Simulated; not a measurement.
# S3Cr2K2, a composed functional: a self-consistent calculation at fixed positions

Program: an electronic-structure code (development build), plane waves with its own PAW datasets. The cell is a crystal's, with a point defect. It was generated, and needn't be a real material.

## Input

Lengths are in Å, energies in eV and positions fractional. Keys for the starting density, mixing and convergence are left out.

```yaml
crystal:
  lattice:
    - [3.146254, 5.454682, -0.008822]
    - [3.151062, -1.821003, -0.003312]
    - [-1.036714, -1.81287, -7.068483]
  atoms:
    - { symbol: S, position: [0.462055, 0.230563, 0.165477] }
    - { symbol: S, position: [0.977773, 0.729727, 0.185167] }
    - { symbol: S, position: [0.511208, 0.78264, 0.809704] }
    - { symbol: Cr, position: [0.245224, 0.751046, 0.032496] }
    - { symbol: Cr, position: [0.751599, 0.221661, 0.033783] }
    - { symbol: K, position: [0.758811, 0.718308, 0.494366] }
    - { symbol: K, position: [0.244979, 0.23845, 0.507298] }
kpoints:
  mp_grid: { grid: [3, 5, 3], shift: [0.0, 0.0, 0.0] }
magnetization:
  spin_polarized: false
scf:
  occupations: { method: fermi_dirac }
  lower_state_search: "off"
hamiltonian:
  pseudopotentials: { kind: paw }
  xc: { exchange: { rpbe: 0.31, rpw86: 0.69 }, correlation: pbesol }
basis:
  ecutwfc: 420
```

## Result

- Free energy: -12657.0216 eV per cell, -1808.1459 eV per atom (its zero depends on the PAW datasets)
- Energy extrapolated to zero smearing: -12656.8188 eV per cell
- Valence electrons: 64
- k-points at the start of the run: 23
- Spin: not polarised

Electrons near each atom are the smooth valence density's integral over a sphere (radii in Å: S 1.32, Cr 1.40, K 1.40). The spheres may overlap, only waves up to 11 Å⁻¹ are summed, and the values aren't ionic charges.

| Atom | Electrons |
|---|---|
| S 1 | 5.53 |
| S 2 | 5.52 |
| S 3 | 5.31 |
| Cr 4 | 13.32 |
| Cr 5 | 13.28 |
| K 6 | 7.87 |
| K 7 | 7.91 |

Long-wave Fourier components of the smooth valence density, as its integral over the cell times exp(-iG·r), in electrons:

| h k l | d, Å | Re | Im |
|---|---|---|---|
| 0 0 1 | 7.071 | 16.2 | -9.66 |
| 1 0 0 | 6.042 | -3.81 | -0.20 |
| 1 0 -1 | 5.408 | -2.30 | 4.77 |
| 1 0 1 | 4.062 | -1.78 | -4.22 |
| 0 1 0 | 3.639 | 1.91 | 3.54 |
| 0 0 2 | 3.536 | 23.4 | -11.5 |
| 1 0 -2 | 3.514 | 3.98 | 1.68 |
| 0 1 1 | 3.239 | 0.49 | 1.23 |
| 0 1 -1 | 3.233 | 4.93 | 0.66 |
| 1 -1 0 | 3.118 | -8.76 | -2.94 |
| 1 1 0 | 3.117 | 6.16 | 3.21 |
| 2 0 -1 | 3.113 | -7.17 | -1.63 |
| 1 -1 -1 | 3.022 | -21.2 | -1.90 |
| 2 0 0 | 3.021 | -21.3 | 1.47 |

This state isn't known to be the ground state.
